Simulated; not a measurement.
# FeGe2, a composed functional: a self-consistent calculation at fixed positions

Program: an electronic-structure code (development build), plane waves with its own PAW datasets. The cell is a known structure type with other elements put in, at an estimated volume. It was generated, and needn't be a real material.

## Input

Lengths are in Å, energies in eV and positions fractional. Keys for the starting density, mixing and convergence are left out.

```yaml
crystal:
  lattice:
    - [1.602682, 2.775925, 0.0]
    - [-1.602682, 2.775925, 0.0]
    - [0.0, 0.0, 5.127687]
  atoms:
    - { symbol: Fe, position: [0.0, 0.0, 0.0] }
    - { symbol: Ge, position: [0.33333, 0.33334, 0.239] }
    - { symbol: Ge, position: [0.66667, 0.66666, 0.761] }
kpoints:
  mp_grid: { grid: [6, 6, 4], shift: [0.0, 0.0, 0.5] }
magnetization:
  spin_polarized: false
scf:
  occupations: { method: fermi_dirac, width: 0.0126 }
  lower_state_search: "off"
hamiltonian:
  pseudopotentials: { kind: paw }
  xc: { exchange: r2scan, correlation: pbe }
basis:
  ecutwfc: 500
```

## Result

- Free energy: -13087.1168 eV per cell, -4362.3723 eV per atom (its zero depends on the PAW datasets)
- Energy extrapolated to zero smearing: -13087.1146 eV per cell
- Valence electrons: 44
- k-points at the start of the run: 20
- Spin: not polarised

Electrons near each atom are the smooth valence density's integral over a sphere (radii in Å: Fe 1.40, Ge 1.40). The spheres may overlap, only waves up to 11 Å⁻¹ are summed, and the values aren't ionic charges.

| Atom | Electrons |
|---|---|
| Fe 1 | 16.84 |
| Ge 2 | 13.36 |
| Ge 3 | 13.36 |

Long-wave Fourier components of the smooth valence density, as its integral over the cell times exp(-iG·r), in electrons:

| h k l | d, Å | Re | Im |
|---|---|---|---|
| 0 0 1 | 5.128 | 15.8 | 0.00 |
| 0 1 0 | 2.776 | 1.87 | 0.00 |
| 1 0 0 | 2.776 | 1.87 | 0.00 |
| 1 1 0 | 2.776 | 1.87 | 0.00 |
| 0 0 2 | 2.564 | -6.99 | 0.00 |
| 0 1 1 | 2.441 | -5.20 | 0.00 |
| 0 1 -1 | 2.441 | 24.0 | 0.00 |
| 1 0 1 | 2.441 | -5.20 | 0.00 |
| 1 0 -1 | 2.441 | 24.0 | 0.00 |
| 1 1 1 | 2.441 | 24.0 | 0.00 |
| 1 1 -1 | 2.441 | -5.20 | 0.00 |
| 0 1 2 | 1.883 | 13.0 | 0.00 |
| 0 1 -2 | 1.883 | 16.4 | 0.00 |
| 1 0 2 | 1.883 | 13.0 | 0.00 |

This state isn't known to be the ground state.
